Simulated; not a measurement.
# Ba2Cr2S4, LDA with spin-orbit coupling: a self-consistent calculation at fixed positions

Program: an electronic-structure code (development build), plane waves with its own PAW datasets. The cell is strained, with displaced atoms. It was generated, and needn't be a real material.

## Input

Lengths are in Å, energies in eV and positions fractional. Keys for the starting density, mixing and convergence are left out.

```yaml
crystal:
  lattice:
    - [4.402691, 0.023913, -0.022146]
    - [0.026909, 4.515724, 0.113839]
    - [-0.049082, 0.224214, 9.790004]
  atoms:
    - { symbol: Ba, position: [0.212857, 0.691584, 0.342315] }
    - { symbol: Ba, position: [0.786124, 0.292234, 0.654761] }
    - { symbol: Cr, position: [0.768845, 0.209217, 0.092522] }
    - { symbol: Cr, position: [0.264679, 0.767953, 0.930223] }
    - { symbol: S, position: [0.719377, 0.667806, 0.051326] }
    - { symbol: S, position: [0.268595, 0.325038, 0.906975] }
    - { symbol: S, position: [0.788429, 0.215599, 0.323913] }
    - { symbol: S, position: [0.278666, 0.734161, 0.66264] }
kpoints:
  mp_grid: { grid: [4, 4, 2], shift: [0.0, 0.0, 0.5] }
magnetization:
  noncollinear: true
  spin_orbit: true
scf:
  occupations: { method: fermi_dirac, width: 0.0367 }
hamiltonian:
  pseudopotentials: { kind: paw_fr }
  xc: lda
basis:
  ecutwfc: 420
```

## Result

- Free energy: -21698.4205 eV per cell, -2712.3026 eV per atom (its zero depends on the PAW datasets)
- Energy extrapolated to zero smearing: -21698.3940 eV per cell
- Valence electrons: 72
- k-points at the start of the run: 16
- Spin: spinor wavefunctions, with every site's spin moment under 0.01 μB

Electrons near each atom are the smooth valence density's integral over a sphere (radii in Å: Ba 1.40, Cr 1.40, S 1.32). The spheres may overlap, only waves up to 11 Å⁻¹ are summed, and the values aren't ionic charges.

| Atom | Electrons |
|---|---|
| Ba 1 | 7.39 |
| Ba 2 | 7.37 |
| Cr 3 | 13.47 |
| Cr 4 | 13.57 |
| S 5 | 5.52 |
| S 6 | 5.50 |
| S 7 | 5.40 |
| S 8 | 5.30 |

Long-wave Fourier components of the smooth valence density, as its integral over the cell times exp(-iG·r), in electrons:

| h k l | d, Å | Re | Im |
|---|---|---|---|
| 0 0 1 | 9.781 | 18.0 | -0.67 |
| 0 0 2 | 4.890 | 7.82 | -0.91 |
| 0 1 0 | 4.512 | -2.95 | 0.11 |
| 1 0 0 | 4.402 | 1.90 | -0.20 |
| 0 1 1 | 4.174 | -4.18 | -0.91 |
| 1 0 -1 | 4.030 | -14.4 | 2.49 |
| 0 1 -1 | 4.024 | 7.77 | 3.17 |
| 1 0 1 | 3.999 | 9.78 | -2.81 |
| 0 1 2 | 3.399 | -13.8 | 2.63 |
| 1 0 -2 | 3.289 | -24.9 | -0.88 |
| 0 0 3 | 3.260 | 15.8 | 1.33 |
| 1 0 2 | 3.255 | 21.4 | -2.20 |
| 0 1 -2 | 3.239 | 14.8 | 5.24 |
| 1 1 0 | 3.170 | 26.8 | -0.93 |

A later search on this cell and these settings reached a lower state, so the state above isn't the ground state.
